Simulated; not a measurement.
# Ba2Zn2S2O2, Hartree-Fock: a self-consistent calculation at fixed positions

Program: an electronic-structure code (development build), plane waves with its own PAW datasets. The cell is strained, with displaced atoms. It was generated, and needn't be a real material.

## Input

Lengths are in Å, energies in eV and positions fractional. Keys for the starting density, mixing and convergence are left out.

```yaml
crystal:
  lattice:
    - [3.948792, -0.06853, -0.014782]
    - [2.085566, -6.396666, -0.098873]
    - [0.022824, -0.087076, -5.984949]
  atoms:
    - { symbol: Ba, position: [0.356555, 0.216771, 0.743433] }
    - { symbol: Ba, position: [0.563716, 0.780732, 0.271944] }
    - { symbol: Zn, position: [0.108935, 0.79605, 0.760801] }
    - { symbol: Zn, position: [0.888239, 0.205741, 0.25115] }
    - { symbol: S, position: [0.675237, 0.602446, 0.742924] }
    - { symbol: S, position: [0.290407, 0.389508, 0.247998] }
    - { symbol: O, position: [0.961705, 0.992488, 0.006525] }
    - { symbol: O, position: [0.956756, 0.024138, 0.510026] }
kpoints:
  mp_grid: { grid: [3, 2, 2], shift: [0, 0, 0] }
magnetization:
  spin_polarized: false
scf:
  occupations: { method: fermi_dirac }
hamiltonian:
  pseudopotentials: { kind: paw }
  xc: hf
basis:
  ecutwfc: 420
```

## Result

The hybrid ran on the mesh above. Its free energy and density were then corrected to a 5×3×3 mesh, by adding the change that a PBE run showed between the two meshes.

- Free energy: -21230.7791 eV per cell, -2653.8474 eV per atom (its zero depends on the PAW datasets)
- Valence electrons: 68
- k-points at the start of the run: 8
- Spin: not polarised

Electrons near each atom are the smooth valence density's integral over a sphere (radii in Å: Ba 1.40, Zn 1.40, S 1.32, O 0.95). The spheres may overlap, only waves up to 11 Å⁻¹ are summed, and the values aren't ionic charges.

| Atom | Electrons |
|---|---|
| Ba 1 | 7.34 |
| Ba 2 | 7.33 |
| Zn 3 | 11.60 |
| Zn 4 | 11.73 |
| S 5 | 5.58 |
| S 6 | 5.57 |
| O 7 | 5.80 |
| O 8 | 5.82 |

Long-wave Fourier components of the smooth valence density, as the integral over the cell of the density times exp(-iG·r), in electrons:

| h k l | d, Å | Re | Im |
|---|---|---|---|
| 0 1 0 | 6.357 | 12.5 | -0.86 |
| 0 0 1 | 5.983 | -0.79 | 0.17 |
| 0 1 1 | 4.421 | -12.9 | 1.32 |
| 0 1 -1 | 4.296 | 13.2 | 0.94 |
| 1 1 0 | 3.807 | 16.5 | 0.01 |
| 1 0 0 | 3.733 | 14.5 | 0.61 |
| 1 1 1 | 3.234 | -8.07 | 1.28 |
| 1 1 -1 | 3.190 | 9.46 | 2.16 |
| 0 2 0 | 3.179 | -10.8 | -0.88 |
| 1 0 -1 | 3.170 | -8.78 | -1.44 |
| 1 0 1 | 3.164 | 10.9 | -0.16 |
| 0 0 2 | 2.991 | -19.5 | 0.61 |
| 1 2 0 | 2.940 | 11.4 | 2.96 |
| 0 2 1 | 2.841 | -1.18 | 2.57 |

This state isn't known to be the ground state.
